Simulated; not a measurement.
# Th2Te2, r2SCAN: a self-consistent calculation at fixed positions

Program: an electronic-structure code (development build), plane waves with its own PAW datasets. The cell is strained, with displaced atoms. It was generated, and needn't be a real material.

## Input

Lengths are in Å, energies in eV and positions fractional. Keys for the starting density, mixing and convergence are left out.

```yaml
crystal:
  lattice:
    - [7.500512, 0.006017, 0.012326]
    - [0.003008, 3.781737, 0.009041]
    - [0.006163, 0.009041, 3.772505]
  atoms:
    - { symbol: Th, position: [0.008915, 0.021498, 0.038421] }
    - { symbol: Th, position: [0.473157, 0.042642, 0.998446] }
    - { symbol: Te, position: [0.240896, 0.508286, 0.512115] }
    - { symbol: Te, position: [0.761393, 0.531651, 0.493384] }
kpoints:
  mp_grid: { grid: [3, 5, 5], shift: [0.0, 0.0, 0.0] }
magnetization:
  spin_polarized: false
scf:
  occupations: { method: fermi_dirac }
  lower_state_search: "off"
hamiltonian:
  pseudopotentials: { kind: paw }
  xc: r2scan
basis:
  ecutwfc: 500
```

## Result

- Free energy: -40483.1289 eV per cell, -10120.7822 eV per atom (its zero depends on the PAW datasets)
- Energy extrapolated to zero smearing: -40483.0872 eV per cell
- Valence electrons: 56
- k-points at the start of the run: 38
- Spin: not polarised

Electrons near each atom are the smooth valence density's integral over a sphere (radii in Å: Th 1.40, Te 1.40). The spheres may overlap, only waves up to 11 Å⁻¹ are summed, and the values aren't ionic charges.

| Atom | Electrons |
|---|---|
| Th 1 | 8.65 |
| Th 2 | 8.61 |
| Te 3 | 14.43 |
| Te 4 | 14.31 |

Long-wave Fourier components of the smooth valence density, as its integral over the cell times exp(-iG·r), in electrons:

| h k l | d, Å | Re | Im |
|---|---|---|---|
| 1 0 0 | 7.500 | 2.01 | -2.20 |
| 0 1 0 | 3.782 | -11.1 | 0.51 |
| 0 0 1 | 3.772 | -11.3 | -0.94 |
| 2 0 0 | 3.750 | -11.3 | 1.59 |
| 1 1 0 | 3.379 | -2.89 | -0.12 |
| 1 -1 0 | 3.375 | 0.68 | -1.67 |
| 1 0 1 | 3.375 | -0.22 | -2.31 |
| 1 0 -1 | 3.366 | -2.55 | 0.05 |
| 0 1 1 | 2.677 | 22.2 | -4.20 |
| 2 1 0 | 2.665 | 21.9 | -2.78 |
| 0 1 -1 | 2.664 | 22.1 | -2.27 |
| 2 0 1 | 2.664 | 22.1 | -0.55 |
| 2 -1 0 | 2.661 | 21.8 | 3.51 |
| 2 0 -1 | 2.655 | 21.9 | 1.31 |

This state isn't known to be the ground state.
